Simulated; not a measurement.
# TlCl2, HSE06: a self-consistent calculation at fixed positions

Program: an electronic-structure code (development build), plane waves with its own PAW datasets. The system is an isolated atom, molecule or cluster in a periodic box.

## Input

Lengths are in Å, energies in eV and positions fractional. Keys for the starting density, mixing and convergence are left out.

```yaml
crystal:
  lattice:
    - [14.677943, 0.0, 0.0]
    - [0.0, 14.677943, 0.0]
    - [0.0, 0.0, 14.677943]
  atoms:
    - { symbol: Tl, position: [0.5, 0.5, 0.5] }
    - { symbol: Cl, position: [0.637031345, 0.5, 0.595062826] }
    - { symbol: Cl, position: [0.362968655, 0.5, 0.595062826] }
kpoints:
  mp_grid: { grid: [1, 1, 1], shift: [0, 0, 0] }
magnetization:
  spin_polarized: true
scf:
  occupations: { method: fermi_dirac }
hamiltonian:
  pseudopotentials: { kind: paw }
  xc: hse06
basis:
  ecutwfc: 420
```

## Result

- Free energy: -13608.7353 eV per cell, -4536.2451 eV per atom (its zero depends on the PAW datasets)
- Energy extrapolated to zero smearing: -13608.7351 eV per cell
- Valence electrons: 27
- k-points at the start of the run: 1
- Spin: collinear
- Total spin moment of the cell: about 1.0 μB

Electrons near each atom are the smooth valence density's integral over a sphere (radii in Å: Tl 1.40, Cl 1.28). The spheres may overlap, only waves up to 11 Å⁻¹ are summed, and the values aren't ionic charges. The spin moments are the program's own, from other spheres that don't overlap.

| Atom | Electrons | Spin moment, μB |
|---|---|---|
| Tl 1 | 11.20 | 0.14 |
| Cl 2 | 6.14 | 0.23 |
| Cl 3 | 6.14 | 0.23 |

Long-wave Fourier components of the smooth valence density, as its integral over the cell times exp(-iG·r), in electrons:

| h k l | d, Å | Re | Im |
|---|---|---|---|
| 0 0 1 | 14.678 | -23.8 | 7.90 |
| 0 1 0 | 14.678 | -26.2 | 0.00 |
| 1 0 0 | 14.678 | -21.3 | 0.00 |
| 0 1 1 | 10.379 | 23.1 | -7.64 |
| 0 1 -1 | 10.379 | 23.1 | 7.64 |
| 1 0 1 | 10.379 | 19.1 | -5.01 |
| 1 0 -1 | 10.379 | 19.1 | 5.01 |
| 1 1 0 | 10.379 | 20.7 | 0.00 |
| 1 -1 0 | 10.379 | 20.7 | 0.00 |
| 1 1 1 | 8.474 | -18.6 | 4.85 |
| 1 1 -1 | 8.474 | -18.6 | -4.85 |
| 1 -1 1 | 8.474 | -18.6 | 4.85 |
| 1 -1 -1 | 8.474 | -18.6 | -4.85 |
| 0 0 2 | 7.339 | 15.9 | -11.9 |

This state isn't known to be the ground state.
